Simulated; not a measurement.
# Li4Ir4B4, r2SCAN: a self-consistent calculation at fixed positions

Program: an electronic-structure code (development build), plane waves with its own PAW datasets. The cell is strained, with displaced atoms. It was generated, and needn't be a real material.

## Input

Lengths are in Å, energies in eV and positions fractional. Keys for the starting density, mixing and convergence are left out.

```yaml
crystal:
  lattice:
    - [-0.018147, 4.586909, 3.126393]
    - [-0.016962, -4.546142, 3.065376]
    - [5.313355, -0.021061, -3.125924]
  atoms:
    - { symbol: Li, position: [0.475364, 0.451987, 0.021874] }
    - { symbol: Li, position: [0.995174, 0.458025, 0.527621] }
    - { symbol: Li, position: [0.001893, 0.521165, 0.003775] }
    - { symbol: Li, position: [0.961292, 0.00276, 0.524655] }
    - { symbol: Ir, position: [0.500284, 0.234921, 0.540574] }
    - { symbol: Ir, position: [0.207017, 0.013795, 0.000234] }
    - { symbol: Ir, position: [0.526024, 0.782886, 0.48703] }
    - { symbol: Ir, position: [0.745974, 0.989377, 0.036798] }
    - { symbol: B, position: [0.212594, 0.316575, 0.270819] }
    - { symbol: B, position: [0.520995, 0.965047, 0.265473] }
    - { symbol: B, position: [0.763541, 0.692348, 0.74887] }
    - { symbol: B, position: [0.490647, 0.10149, 0.789029] }
kpoints:
  mp_grid: { grid: [4, 4, 4], shift: [0.5, 0.5, 0.5] }
magnetization:
  spin_polarized: false
scf:
  occupations: { method: fermi_dirac, width: 0.0484 }
  lower_state_search: "off"
hamiltonian:
  pseudopotentials: { kind: paw }
  xc: r2scan
basis:
  ecutwfc: 500
```

## Result

- Free energy: -49245.0583 eV per cell, -4103.7549 eV per atom (its zero depends on the PAW datasets)
- Energy extrapolated to zero smearing: -49245.0519 eV per cell
- Valence electrons: 92
- k-points at the start of the run: 32
- Spin: not polarised

Electrons near each atom are the smooth valence density's integral over a sphere (radii in Å: Li 1.40, Ir 1.40, B 1.15). The spheres may overlap, only waves up to 11 Å⁻¹ are summed, and the values aren't ionic charges.

| Atom | Electrons |
|---|---|
| Li 1 | 3.30 |
| Li 2 | 2.78 |
| Li 3 | 2.91 |
| Li 4 | 3.31 |
| Ir 5 | 16.72 |
| Ir 6 | 16.45 |
| Ir 7 | 16.61 |
| Ir 8 | 16.31 |
| B 9 | 3.14 |
| B 10 | 3.60 |
| B 11 | 3.24 |
| B 12 | 3.27 |

Long-wave Fourier components of the smooth valence density, as its integral over the cell times exp(-iG·r), in electrons:

| h k l | d, Å | Re | Im |
|---|---|---|---|
| 0 0 1 | 5.295 | 0.21 | -0.51 |
| 1 0 -1 | 4.654 | 25.5 | -1.43 |
| 1 0 0 | 4.619 | -22.5 | 3.19 |
| 0 1 -1 | 4.607 | 15.7 | 2.60 |
| 0 1 0 | 4.574 | 28.5 | -2.24 |
| 1 -1 0 | 4.566 | 3.36 | 1.15 |
| 1 -1 -1 | 3.458 | -4.14 | -1.92 |
| 1 -1 1 | 3.458 | 15.3 | -2.03 |
| 1 1 -1 | 3.095 | 6.56 | 0.54 |
| 1 0 -2 | 2.926 | -14.4 | -0.83 |
| 0 1 -2 | 2.914 | 22.1 | 3.47 |
| 1 0 1 | 2.900 | 17.2 | -3.22 |
| 0 1 1 | 2.889 | 14.5 | -2.37 |
| 1 1 -2 | 2.686 | -8.63 | 0.31 |

This state isn't known to be the ground state.
